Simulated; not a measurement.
# Re, HSE06: a self-consistent calculation at fixed positions

Program: an electronic-structure code (development build), plane waves with its own PAW datasets. The system is an isolated atom, molecule or cluster in a periodic box.

## Input

Lengths are in Å, energies in eV and positions fractional. Keys for the starting density, mixing and convergence are left out.

```yaml
crystal:
  lattice:
    - [7.726057, 0.0, 0.0]
    - [0.0, 8.297371, 0.0]
    - [0.0, 0.0, 7.849711]
  atoms:
    - { symbol: Re, position: [0.5, 0.5, 0.5], spin: 5.0 }
kpoints:
  mp_grid: { grid: [1, 1, 1], shift: [0, 0, 0] }
magnetization:
  spin_polarized: true
scf:
  occupations: { method: fermi_dirac }
hamiltonian:
  pseudopotentials: { kind: paw }
  xc: hse06
basis:
  ecutwfc: 420
```

## Result

- Free energy: -10862.2958 eV per cell, -10862.2958 eV per atom (its zero depends on the PAW datasets)
- Energy extrapolated to zero smearing: -10862.2958 eV per cell
- Valence electrons: 15
- k-points at the start of the run: 1
- Spin: collinear
- Total spin moment of the cell: about 5.0 μB

Electrons near each atom are the smooth valence density's integral over a sphere (radii in Å: Re 1.40). The spheres may overlap, only waves up to 11 Å⁻¹ are summed, and the values aren't ionic charges. The spin moments are the program's own, from other spheres that don't overlap.

| Atom | Electrons | Spin moment, μB |
|---|---|---|
| Re 1 | 12.92 | 5.02 |

Long-wave Fourier components of the smooth valence density, as its integral over the cell times exp(-iG·r), in electrons:

| h k l | d, Å | Re | Im |
|---|---|---|---|
| 0 1 0 | 8.297 | -13.6 | 0.00 |
| 0 0 1 | 7.850 | -13.5 | 0.00 |
| 1 0 0 | 7.726 | -13.4 | 0.00 |
| 0 1 1 | 5.702 | 12.3 | 0.00 |
| 0 1 -1 | 5.702 | 12.3 | 0.00 |
| 1 1 0 | 5.654 | 12.3 | 0.00 |
| 1 -1 0 | 5.654 | 12.3 | 0.00 |
| 1 0 1 | 5.506 | 12.2 | 0.00 |
| 1 0 -1 | 5.506 | 12.2 | 0.00 |
| 1 1 1 | 4.588 | -11.2 | 0.00 |
| 1 1 -1 | 4.588 | -11.2 | 0.00 |
| 1 -1 1 | 4.588 | -11.2 | 0.00 |
| 1 -1 -1 | 4.588 | -11.2 | 0.00 |
| 0 2 0 | 4.149 | 10.6 | 0.00 |

This state isn't known to be the ground state.
